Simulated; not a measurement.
# B2Rh6Ho2, a composed functional +U: a self-consistent calculation at fixed positions

Program: an electronic-structure code (development build), plane waves with its own PAW datasets. The cell is a slab in vacuum. It was generated, and needn't be a real material.

## Input

Lengths are in Å, energies in eV and positions fractional. Keys for the starting density, mixing and convergence are left out.

```yaml
crystal:
  lattice:
    - [4.158583, 0.0, 0.0]
    - [0.010297, -4.246405, 0.0]
    - [0.0, 0.0, 23.19834189]
  atoms:
    - { symbol: B, position: [0.467342, 0.498709, 0.45920967] }
    - { symbol: B, position: [0.487409, 0.496489, 0.6335945] }
    - { symbol: Rh, position: [0.006756, 0.516339, 0.45923106] }
    - { symbol: Rh, position: [0.012931, 0.493368, 0.63146151] }
    - { symbol: Rh, position: [0.485111, 0.479586, 0.3664055] }
    - { symbol: Rh, position: [0.509115, 0.513268, 0.5521555] }
    - { symbol: Rh, position: [0.510793, 0.000544, 0.45736294] }
    - { symbol: Rh, position: [0.517163, 0.977153, 0.63026774] }
    - { symbol: Ho, position: [0.001965, 0.996934, 0.37012552] }
    - { symbol: Ho, position: [0.987311, 0.975302, 0.54682042] }
kpoints:
  mp_grid: { grid: [4, 4, 1], shift: [0.5, 0.5, 0.0] }
magnetization:
  spin_polarized: false
scf:
  occupations: { method: fermi_dirac }
hamiltonian:
  pseudopotentials: { kind: paw }
  xc:
    exchange: { pbe: { weight: 1.0, kappa: 0.904, mu: 0.1258 } }
    correlation: pbe
  hubbard:
    projectors: all-electron-ortho-atomic
    sites: [{ species: Ho, l: f, u_eff: 6.35 }]
efield:
  axis: 3
  dipole_correction: true
basis:
  ecutwfc: 420
```

## Result

- Free energy: -60689.3845 eV per cell, -6068.9384 eV per atom (its zero depends on the PAW datasets)
- Energy extrapolated to zero smearing: -60689.2071 eV per cell
- Valence electrons: 150
- k-points at the start of the run: 8
- Spin: not polarised

Electrons near each atom are the smooth valence density's integral over a sphere (radii in Å: B 1.15, Rh 1.40, Ho 1.40). The spheres may overlap, only waves up to 11 Å⁻¹ are summed, and the values aren't ionic charges.

| Atom | Electrons |
|---|---|
| B 1 | 3.37 |
| B 2 | 3.47 |
| Rh 3 | 16.51 |
| Rh 4 | 16.38 |
| Rh 5 | 16.19 |
| Rh 6 | 16.62 |
| Rh 7 | 16.41 |
| Rh 8 | 16.34 |
| Ho 9 | 18.91 |
| Ho 10 | 19.05 |

Eigenvalues of the Hubbard occupation matrices (for one spin):

- Ho 9 4f: 0.01 0.19 1.00 1.00 1.00 1.00 1.00
- Ho 10 4f: 0.04 0.06 1.00 1.00 1.00 1.00 1.00

Long-wave Fourier components of the smooth valence density, as its integral over the cell times exp(-iG·r), in electrons:

| h k l | d, Å | Re | Im |
|---|---|---|---|
| 0 0 1 | 23.198 | -122 | 1.20 |
| 0 0 2 | 11.599 | 55.1 | -2.46 |
| 0 0 3 | 7.733 | 9.15 | 3.49 |
| 0 0 4 | 5.800 | -37.5 | -3.79 |
| 0 0 5 | 4.640 | 25.4 | 2.98 |
| 0 1 0 | 4.246 | 1.90 | 4.89 |
| 0 1 1 | 4.177 | -4.80 | -7.55 |
| 0 1 -1 | 4.177 | 0.76 | -1.86 |
| 1 0 0 | 4.159 | 2.15 | 0.68 |
| 1 0 1 | 4.093 | -3.97 | -3.21 |
| 1 0 -1 | 4.093 | -0.35 | 1.18 |
| 0 1 2 | 3.988 | 6.06 | 7.63 |
| 0 1 -2 | 3.988 | -2.06 | 0.59 |
| 1 0 2 | 3.915 | 4.74 | 4.44 |

This state isn't known to be the ground state.
